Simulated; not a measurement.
# Ba4Ge2Ti2N2, RPBE +U: a self-consistent calculation at fixed positions

Program: an electronic-structure code (development build), plane waves with its own PAW datasets. The cell is a known structure type with other elements put in, at an estimated volume. It was generated, and needn't be a real material.

## Input

Lengths are in Å, energies in eV and positions fractional. Keys for the starting density, mixing and convergence are left out.

```yaml
crystal:
  lattice:
    - [7.237106, 0.0, 0.0]
    - [0.0, 4.203092, 0.0]
    - [-3.007407, 0.0, 8.798959]
  atoms:
    - { symbol: Ba, position: [0.7962, 0.25, 0.0384] }
    - { symbol: Ba, position: [0.2038, 0.75, 0.9616] }
    - { symbol: Ba, position: [0.8108, 0.25, 0.6173] }
    - { symbol: Ba, position: [0.1892, 0.75, 0.3827] }
    - { symbol: Ge, position: [0.3403, 0.25, 0.7034] }
    - { symbol: Ge, position: [0.6597, 0.75, 0.2966] }
    - { symbol: Ti, position: [0.4609, 0.25, 0.2464], spin: 1.0 }
    - { symbol: Ti, position: [0.5391, 0.75, 0.7536], spin: -1.0 }
    - { symbol: "N", position: [0.185, 0.25, 0.174] }
    - { symbol: "N", position: [0.815, 0.75, 0.826] }
kpoints:
  mp_grid: { grid: [3, 4, 2], shift: [0.5, 0.5, 0.5] }
magnetization:
  spin_polarized: true
scf:
  occupations: { method: fermi_dirac }
hamiltonian:
  pseudopotentials: { kind: paw }
  xc: rpbe
  hubbard:
    projectors: all-electron-ortho-atomic
    sites: [{ species: Ti, l: d, u_eff: 3.52 }]
    double_counting: amf
basis:
  ecutwfc: 420
```

## Result

- Free energy: -38223.6552 eV per cell, -3822.3655 eV per atom (its zero depends on the PAW datasets)
- Energy extrapolated to zero smearing: -38223.6506 eV per cell
- Valence electrons: 102
- k-points at the start of the run: 6
- Spin: collinear
- Total spin moment of the cell: about 0.0 μB

Electrons near each atom are the smooth valence density's integral over a sphere (radii in Å: Ba 1.40, Ge 1.40, Ti 1.40, N 1.02). The spheres may overlap, only waves up to 11 Å⁻¹ are summed, and the values aren't ionic charges. The spin moments are the program's own, from other spheres that don't overlap.

| Atom | Electrons | Spin moment, μB |
|---|---|---|
| Ba 1 | 7.42 | 0.00 |
| Ba 2 | 7.42 | 0.00 |
| Ba 3 | 7.39 | 0.00 |
| Ba 4 | 7.39 | 0.00 |
| Ge 5 | 13.09 | 0.00 |
| Ge 6 | 13.09 | 0.00 |
| Ti 7 | 11.23 | 0.38 |
| Ti 8 | 11.23 | -0.38 |
| N 9 | 4.81 | 0.02 |
| N 10 | 4.81 | -0.02 |

Long-wave Fourier components of the smooth valence density, as its integral over the cell times exp(-iG·r), in electrons:

| h k l | d, Å | Re | Im |
|---|---|---|---|
| 0 0 1 | 8.799 | 1.23 | 0.00 |
| 1 0 0 | 6.848 | -20.7 | 0.00 |
| 1 0 -1 | 6.523 | 3.40 | 0.00 |
| 1 0 1 | 4.715 | 7.59 | 0.00 |
| 1 0 -2 | 4.406 | 31.7 | 0.00 |
| 0 0 2 | 4.399 | -31.7 | 0.00 |
| 0 1 1 | 3.793 | 0.92 | 0.00 |
| 0 1 -1 | 3.793 | -0.92 | 0.00 |
| 2 0 -1 | 3.610 | 17.1 | 0.00 |
| 1 1 0 | 3.582 | -12.2 | 0.00 |
| 1 -1 0 | 3.582 | 12.2 | 0.00 |
| 1 1 -1 | 3.533 | 0.38 | 0.00 |
| 1 -1 -1 | 3.533 | -0.38 | 0.00 |
| 2 0 0 | 3.424 | -13.6 | 0.00 |

This state isn't known to be the ground state.
